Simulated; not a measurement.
# Cd2P2Se6, PBE: a self-consistent calculation at fixed positions

Program: an electronic-structure code (development build), plane waves with its own PAW datasets. The cell is a known structure type with other elements put in, at an estimated volume. It was generated, and needn't be a real material.

## Input

Lengths are in Å, energies in eV and positions fractional. Keys for the starting density, mixing and convergence are left out.

```yaml
crystal:
  lattice:
    - [3.285473, 5.690604, 0.0]
    - [-3.285473, 5.690604, 0.0]
    - [-3.285473, 1.896864, 6.858815]
  atoms:
    - { symbol: Cd, position: [0.3291, 0.3418, 0.9873] }
    - { symbol: Cd, position: [0.67128, 0.65744, 0.01394] }
    - { symbol: P, position: [0.0567, 0.8866, 0.17] }
    - { symbol: P, position: [0.9424, 0.1152, 0.8271] }
    - { symbol: Se, position: [0.7651, 0.1362, 0.2603] }
    - { symbol: Se, position: [0.0987, 0.5048, 0.2603] }
    - { symbol: Se, position: [0.3965, 0.8384, 0.2603] }
    - { symbol: Se, position: [0.2303, 0.8648, 0.7413] }
    - { symbol: Se, position: [0.9049, 0.489, 0.7413] }
    - { symbol: Se, position: [0.6061, 0.1636, 0.7413] }
kpoints:
  mp_grid: { grid: [4, 4, 3], shift: [0.0, 0.0, 0.0] }
magnetization:
  spin_polarized: false
scf:
  occupations: { method: fermi_dirac }
  lower_state_search: "off"
hamiltonian:
  pseudopotentials: { kind: paw }
  xc: pbe
basis:
  ecutwfc: 420
```

## Result

- Free energy: -50837.7051 eV per cell, -5083.7705 eV per atom (its zero depends on the PAW datasets)
- Energy extrapolated to zero smearing: -50837.7047 eV per cell
- Valence electrons: 146
- k-points at the start of the run: 26
- Spin: not polarised

Electrons near each atom are the smooth valence density's integral over a sphere (radii in Å: Cd 1.40, P 1.39, Se 1.40). The spheres may overlap, only waves up to 11 Å⁻¹ are summed, and the values aren't ionic charges.

| Atom | Electrons |
|---|---|
| Cd 1 | 18.58 |
| Cd 2 | 18.57 |
| P 3 | 5.12 |
| P 4 | 5.26 |
| Se 5 | 15.09 |
| Se 6 | 15.09 |
| Se 7 | 15.09 |
| Se 8 | 15.11 |
| Se 9 | 15.11 |
| Se 10 | 15.11 |

Long-wave Fourier components of the smooth valence density, as the integral over the cell of the density times exp(-iG·r), in electrons:

| h k l | d, Å | Re | Im |
|---|---|---|---|
| 0 0 1 | 6.859 | 34.9 | -0.08 |
| 0 1 1 | 5.485 | -6.00 | 0.01 |
| 1 0 0 | 5.485 | -6.01 | 0.01 |
| 1 1 0 | 5.485 | -6.01 | -0.01 |
| 0 1 0 | 4.980 | -8.60 | -0.76 |
| 1 0 -1 | 4.980 | -8.61 | -0.77 |
| 1 1 1 | 4.980 | -8.61 | 0.76 |
| 1 1 -1 | 3.816 | -16.5 | -0.74 |
| 0 1 2 | 3.816 | -16.5 | 0.74 |
| 1 0 1 | 3.816 | -16.5 | 0.74 |
| 0 0 2 | 3.429 | -43.5 | 0.43 |
| 0 1 -1 | 3.335 | -22.2 | -0.05 |
| 1 0 -2 | 3.335 | -22.2 | -0.06 |
| 1 1 2 | 3.335 | -22.2 | 0.06 |

This state isn't known to be the ground state.
